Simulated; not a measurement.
# Cs2Cl6H, a composed functional: a self-consistent calculation at fixed positions

Program: an electronic-structure code (development build), plane waves with its own PAW datasets. The cell is a known structure type with other elements put in, then strained and with its atoms displaced. It was generated, and needn't be a real material.

## Input

Lengths are in Å, energies in eV and positions fractional. Keys for the starting density, mixing and convergence are left out.

```yaml
crystal:
  lattice:
    - [-0.125879, 5.029223, 5.008103]
    - [5.317757, -0.234893, 5.117118]
    - [5.178364, 4.998845, -0.095501]
  atoms:
    - { symbol: Cs, position: [0.248825, 0.243219, 0.253882] }
    - { symbol: Cs, position: [0.756985, 0.72352, 0.762787] }
    - { symbol: Cl, position: [0.766708, 0.253819, 0.248151] }
    - { symbol: Cl, position: [0.238143, 0.764345, 0.216773] }
    - { symbol: Cl, position: [0.218599, 0.763549, 0.79017] }
    - { symbol: Cl, position: [0.764755, 0.248424, 0.769995] }
    - { symbol: Cl, position: [0.216807, 0.251925, 0.765197] }
    - { symbol: Cl, position: [0.77983, 0.782716, 0.240725] }
    - { symbol: H, position: [0.011445, 0.011021, 0.99306] }
kpoints:
  mp_grid: { grid: [3, 3, 3], shift: [0.0, 0.5, 0.5] }
magnetization:
  spin_polarized: false
scf:
  occupations: { method: fermi_dirac }
  lower_state_search: "off"
hamiltonian:
  pseudopotentials: { kind: paw }
  xc: { exchange: { slater: 0.79, pbe: 0.21 }, correlation: pbe }
basis:
  ecutwfc: 420
```

## Result

- Free energy: -17221.1945 eV per cell, -1913.4661 eV per atom (its zero depends on the PAW datasets)
- Energy extrapolated to zero smearing: -17220.9178 eV per cell
- Valence electrons: 61
- k-points at the start of the run: 14
- Spin: not polarised

Electrons near each atom are the smooth valence density's integral over a sphere (radii in Å: Cs 1.40, Cl 1.28, H 0.66). The spheres may overlap, only waves up to 11 Å⁻¹ are summed, and the values aren't ionic charges.

| Atom | Electrons |
|---|---|
| Cs 1 | 6.65 |
| Cs 2 | 6.66 |
| Cl 3 | 5.95 |
| Cl 4 | 5.93 |
| Cl 5 | 5.95 |
| Cl 6 | 5.93 |
| Cl 7 | 5.94 |
| Cl 8 | 5.93 |
| H 9 | 0.29 |

Long-wave Fourier components of the smooth valence density, as its integral over the cell times exp(-iG·r), in electrons:

| h k l | d, Å | Re | Im |
|---|---|---|---|
| 0 1 0 | 6.169 | 2.02 | -0.35 |
| 1 0 0 | 5.994 | 6.17 | 0.06 |
| 0 0 1 | 5.957 | 5.52 | -0.10 |
| 1 1 1 | 5.806 | 5.80 | -0.41 |
| 0 1 1 | 5.306 | -0.03 | -0.13 |
| 1 0 1 | 5.123 | 0.28 | -0.44 |
| 1 1 0 | 5.107 | 0.47 | -0.73 |
| 1 -1 0 | 3.783 | 0.36 | -1.16 |
| 0 1 -1 | 3.691 | 0.46 | 3.29 |
| 1 2 1 | 3.682 | 0.72 | 4.11 |
| 1 0 -1 | 3.678 | 0.86 | -1.87 |
| 1 1 2 | 3.596 | 0.74 | 0.52 |
| 2 1 1 | 3.547 | 0.96 | 0.29 |
| 0 2 1 | 3.237 | 0.01 | 0.23 |

This state isn't known to be the ground state.
